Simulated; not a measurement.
# Mg2B8Os5Ru, a composed functional: a self-consistent calculation at fixed positions

Program: an electronic-structure code (development build), plane waves with its own PAW datasets. The cell is a crystal's, with a point defect. It was generated, and needn't be a real material.

## Input

Lengths are in Å, energies in eV and positions fractional. Keys for the starting density, mixing and convergence are left out.

```yaml
crystal:
  lattice:
    - [2.951684, -8.8e-05, -0.000113]
    - [1.476021, -6.011902, 0.00153]
    - [0.00038, 0.002612, -9.893742]
  atoms:
    - { symbol: Mg, position: [0.508181, 0.997707, 0.993731] }
    - { symbol: Mg, position: [0.503462, 0.988861, 0.496792] }
    - { symbol: B, position: [0.156514, 0.695865, 0.891954] }
    - { symbol: B, position: [0.866183, 0.313065, 0.391007] }
    - { symbol: B, position: [0.844338, 0.320416, 0.109532] }
    - { symbol: B, position: [0.144609, 0.689726, 0.608526] }
    - { symbol: B, position: [0.369878, 0.252655, 0.752648] }
    - { symbol: B, position: [0.638236, 0.760632, 0.251339] }
    - { symbol: Os, position: [0.031606, 0.964345, 0.753353] }
    - { symbol: Os, position: [0.996648, 0.019463, 0.253169] }
    - { symbol: B, position: [0.678335, 0.68563, 0.747269] }
    - { symbol: B, position: [0.350666, 0.30683, 0.245595] }
    - { symbol: Ru, position: [0.208584, 0.604059, 0.391794] }
    - { symbol: Os, position: [0.804626, 0.39816, 0.89102] }
    - { symbol: Os, position: [0.808604, 0.395431, 0.607874] }
    - { symbol: Os, position: [0.209385, 0.611057, 0.108397] }
kpoints:
  mp_grid: { grid: [6, 3, 2], shift: [0.0, 0.0, 0.5] }
magnetization:
  spin_polarized: false
scf:
  occupations: { method: fermi_dirac }
  lower_state_search: "off"
hamiltonian:
  pseudopotentials: { kind: paw }
  xc: { exchange: rpbe, correlation: none }
basis:
  ecutwfc: 420
```

## Result

- Free energy: -67223.7013 eV per cell, -4201.4813 eV per atom (its zero depends on the PAW datasets)
- Energy extrapolated to zero smearing: -67223.5921 eV per cell
- Valence electrons: 140
- k-points at the start of the run: 18
- Spin: not polarised

Electrons near each atom are the smooth valence density's integral over a sphere (radii in Å: Mg 1.40, B 1.15, Os 1.40, Ru 1.40). The spheres may overlap, only waves up to 11 Å⁻¹ are summed, and the values aren't ionic charges.

| Atom | Electrons |
|---|---|
| Mg 1 | 9.14 |
| Mg 2 | 9.12 |
| B 3 | 3.12 |
| B 4 | 2.99 |
| B 5 | 3.03 |
| B 6 | 3.07 |
| B 7 | 3.25 |
| B 8 | 3.31 |
| Os 9 | 15.29 |
| Os 10 | 15.28 |
| B 11 | 3.20 |
| B 12 | 3.07 |
| Ru 13 | 15.50 |
| Os 14 | 15.19 |
| Os 15 | 15.16 |
| Os 16 | 15.16 |

Long-wave Fourier components of the smooth valence density, as its integral over the cell times exp(-iG·r), in electrons:

| h k l | d, Å | Re | Im |
|---|---|---|---|
| 0 0 1 | 9.894 | -0.09 | 0.12 |
| 0 1 0 | 6.012 | -3.99 | 2.94 |
| 0 1 -1 | 5.139 | -10.3 | 0.24 |
| 0 1 1 | 5.136 | 11.2 | -0.44 |
| 0 0 2 | 4.947 | -5.01 | 2.34 |
| 0 1 -2 | 3.821 | -12.8 | -1.49 |
| 0 1 2 | 3.819 | -12.9 | 1.07 |
| 0 0 3 | 3.298 | -0.15 | -0.05 |
| 0 2 0 | 3.006 | 31.5 | 2.59 |
| 0 1 -3 | 2.892 | -18.1 | -1.30 |
| 0 1 3 | 2.891 | 17.8 | 0.77 |
| 0 2 -1 | 2.877 | 22.8 | -0.17 |
| 0 2 1 | 2.876 | -23.7 | -0.31 |
| 1 1 0 | 2.867 | 14.8 | -0.84 |

This state isn't known to be the ground state.
